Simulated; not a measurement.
# Ag2ErIn, r2SCAN: a self-consistent calculation at fixed positions

Program: an electronic-structure code (development build), plane waves with its own PAW datasets. The cell is strained, with displaced atoms. It was generated, and needn't be a real material.

## Input

Lengths are in Å, energies in eV and positions fractional. Keys for the starting density, mixing and convergence are left out.

```yaml
crystal:
  lattice:
    - [0.023865, 3.438988, 3.523886]
    - [3.560686, -0.079866, 3.627616]
    - [3.457136, 3.439168, 0.023685]
  atoms:
    - { symbol: Ag, position: [0.213335, 0.260123, 0.210261] }
    - { symbol: Ag, position: [0.763901, 0.795915, 0.690156] }
    - { symbol: Er, position: [0.045602, 0.966542, 0.971949] }
    - { symbol: In, position: [0.496311, 0.531615, 0.473621] }
kpoints:
  mp_grid: { grid: [5, 4, 5], shift: [0.0, 0.5, 0.0] }
magnetization:
  spin_polarized: false
scf:
  occupations: { method: fermi_dirac }
  lower_state_search: standard
hamiltonian:
  pseudopotentials: { kind: paw }
  xc: r2scan
basis:
  ecutwfc: 500
```

## Result

- Free energy: -32917.5552 eV per cell, -8229.3888 eV per atom (its zero depends on the PAW datasets)
- Energy extrapolated to zero smearing: -32917.3455 eV per cell
- Valence electrons: 73
- k-points at the start of the run: 50
- Spin: not polarised

Electrons near each atom are the smooth valence density's integral over a sphere (radii in Å: Ag 1.40, Er 1.40, In 1.40). The spheres may overlap, only waves up to 11 Å⁻¹ are summed, and the values aren't ionic charges.

| Atom | Electrons |
|---|---|
| Ag 1 | 18.13 |
| Ag 2 | 18.14 |
| Er 3 | 20.01 |
| In 4 | 11.48 |

Long-wave Fourier components of the smooth valence density, as its integral over the cell times exp(-iG·r), in electrons:

| h k l | d, Å | Re | Im |
|---|---|---|---|
| 0 1 0 | 4.166 | 10.8 | 4.91 |
| 1 1 1 | 4.041 | 1.44 | 0.50 |
| 1 0 0 | 4.008 | 11.6 | -4.69 |
| 0 0 1 | 4.006 | 5.65 | 0.84 |
| 1 1 0 | 3.562 | -2.51 | 0.10 |
| 0 1 1 | 3.495 | -4.40 | 1.90 |
| 1 0 1 | 3.478 | -1.58 | -10.6 |
| 1 2 1 | 2.540 | 39.4 | 3.29 |
| 0 1 -1 | 2.516 | 37.6 | -11.9 |
| 1 -1 0 | 2.493 | 38.2 | 0.60 |
| 2 1 1 | 2.461 | 37.6 | 3.26 |
| 1 0 -1 | 2.451 | 37.4 | -11.4 |
| 1 1 2 | 2.438 | 36.1 | 14.7 |
| 1 2 0 | 2.179 | -0.45 | 5.39 |

This state isn't known to be the ground state.
